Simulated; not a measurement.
# P4Fe4Mn2, a composed functional: a self-consistent calculation at fixed positions

Program: an electronic-structure code (development build), plane waves with its own PAW datasets. The cell is a known structure type with other elements put in, at an estimated volume. It was generated, and needn't be a real material.

## Input

Lengths are in Å, energies in eV and positions fractional. Keys for the starting density, mixing and convergence are left out.

```yaml
crystal:
  lattice:
    - [0.0, 0.0, 5.317163]
    - [5.827142, 0.0, 0.0]
    - [2.913571, 5.537191, -2.658581]
  atoms:
    - { symbol: P, position: [0.8948, 0.2984, 0.7896] }
    - { symbol: P, position: [0.1052, 0.7016, 0.2104] }
    - { symbol: P, position: [0.6052, 0.088, 0.2104] }
    - { symbol: P, position: [0.3948, 0.912, 0.7896] }
    - { symbol: Fe, position: [0.1451, 0.1845, 0.2902] }
    - { symbol: Fe, position: [0.8549, 0.8155, 0.7098] }
    - { symbol: Fe, position: [0.3549, 0.4747, 0.7098] }
    - { symbol: Fe, position: [0.6451, 0.5253, 0.2902] }
    - { symbol: Mn, position: [0.25, 0.0, 0.0] }
    - { symbol: Mn, position: [0.75, 0.0, 0.0] }
kpoints:
  mp_grid: { grid: [2, 2, 2], shift: [0, 0, 0] }
magnetization:
  spin_polarized: false
scf:
  occupations: { method: fermi_dirac, width: 0.1002 }
hamiltonian:
  pseudopotentials: { kind: paw }
  xc: { preset: r2scan0, exx: 0.208 }
basis:
  ecutwfc: 500
```

## Result

The hybrid ran on the mesh above. Its free energy and density were then corrected to a 4×4×3 mesh, by adding the change that an r2SCAN run showed between the two meshes.

- Free energy: -28758.9568 eV per cell, -2875.8957 eV per atom (its zero depends on the PAW datasets)
- Valence electrons: 114
- k-points at the start of the run: 5
- Spin: not polarised

Electrons near each atom are the smooth valence density's integral over a sphere (radii in Å: P 1.39, Fe 1.40, Mn 1.40). The spheres may overlap, only waves up to 11 Å⁻¹ are summed, and the values aren't ionic charges.

| Atom | Electrons |
|---|---|
| P 1 | 4.91 |
| P 2 | 4.91 |
| P 3 | 4.91 |
| P 4 | 4.91 |
| Fe 5 | 15.01 |
| Fe 6 | 15.01 |
| Fe 7 | 15.01 |
| Fe 8 | 15.01 |
| Mn 9 | 15.85 |
| Mn 10 | 15.85 |

Long-wave Fourier components of the smooth valence density, as its integral over the cell times exp(-iG·r), in electrons:

| h k l | d, Å | Re | Im |
|---|---|---|---|
| 0 0 1 | 5.537 | 16.1 | 0.00 |
| 0 1 0 | 5.157 | 13.8 | 0.00 |
| 0 1 1 | 5.157 | 13.8 | 0.00 |
| 1 1 1 | 3.204 | -32.9 | 0.00 |
| 1 -1 0 | 3.204 | 32.9 | 0.00 |
| 1 1 -1 | 3.204 | 32.9 | 0.00 |
| 1 -1 -2 | 3.204 | -32.9 | 0.00 |
| 0 1 2 | 3.118 | 40.9 | 0.00 |
| 0 1 -1 | 3.118 | 40.9 | 0.00 |
| 0 2 1 | 2.914 | -8.58 | 0.00 |
| 0 0 2 | 2.769 | -23.4 | 0.00 |
| 2 0 -1 | 2.659 | 27.7 | 0.00 |
| 0 2 0 | 2.578 | 23.5 | 0.00 |
| 0 2 2 | 2.578 | 23.5 | 0.00 |

This state isn't known to be the ground state.
